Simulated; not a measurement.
# Ag2I2, r2SCAN: a self-consistent calculation at fixed positions

Program: an electronic-structure code (development build), plane waves with its own PAW datasets. The cell matches entry 1011050 of the Crystallography Open Database, at 1.038 times its volume per atom.

## Input

Lengths are in Å, energies in eV and positions fractional. Keys for the starting density, mixing and convergence are left out.

```yaml
crystal:
  lattice:
    - [4.636476, 0.0, 0.0]
    - [-2.318238, 4.0153097, 0.0]
    - [0.0, 0.0, 7.60260584]
  atoms:
    - { symbol: Ag, position: [0.3333, 0.6667, 0.0] }
    - { symbol: Ag, position: [0.6666, 0.3333, 0.5] }
    - { symbol: I, position: [0.3333, 0.6667, 0.375] }
    - { symbol: I, position: [0.6666, 0.3333, 0.875] }
kpoints:
  mp_grid: { grid: [5, 5, 3], shift: [0.0, 0.0, 0.0] }
magnetization:
  spin_polarized: false
scf:
  occupations: { method: gaussian, width: 0.0571 }
hamiltonian:
  pseudopotentials: { kind: paw }
  xc: r2scan
basis:
  ecutwfc: 500
```

## Result

- Free energy: -30265.1657 eV per cell, -7566.2914 eV per atom (its zero depends on the PAW datasets)
- Energy extrapolated to zero smearing: -30265.1657 eV per cell
- Valence electrons: 72
- k-points at the start of the run: 18
- Spin: not polarised

Electrons near each atom are the smooth valence density's integral over a sphere (radii in Å: Ag 1.40, I 1.40). The spheres may overlap, only waves up to 11 Å⁻¹ are summed, and the values aren't ionic charges.

| Atom | Electrons |
|---|---|
| Ag 1 | 17.98 |
| Ag 2 | 17.98 |
| I 3 | 15.12 |
| I 4 | 15.12 |

Long-wave Fourier components of the smooth valence density, as its integral over the cell times exp(-iG·r), in electrons:

| h k l | d, Å | Re | Im |
|---|---|---|---|
| 0 1 0 | 4.015 | -27.3 | 0.00 |
| 1 0 0 | 4.015 | -27.4 | -0.01 |
| 1 -1 0 | 4.015 | -27.4 | -0.01 |
| 0 0 2 | 3.801 | 29.1 | 24.1 |
| 0 1 1 | 3.550 | 14.1 | 10.3 |
| 0 1 -1 | 3.550 | -14.1 | 10.3 |
| 1 0 1 | 3.550 | -14.1 | -10.3 |
| 1 0 -1 | 3.550 | 14.1 | -10.3 |
| 1 -1 1 | 3.550 | 14.1 | 10.3 |
| 1 -1 -1 | 3.550 | -14.1 | 10.3 |
| 0 1 2 | 2.760 | -11.9 | -9.34 |
| 0 1 -2 | 2.760 | -11.9 | 9.34 |
| 1 0 2 | 2.760 | -11.9 | -9.35 |
| 1 0 -2 | 2.760 | -11.9 | 9.34 |

This state isn't known to be the ground state.
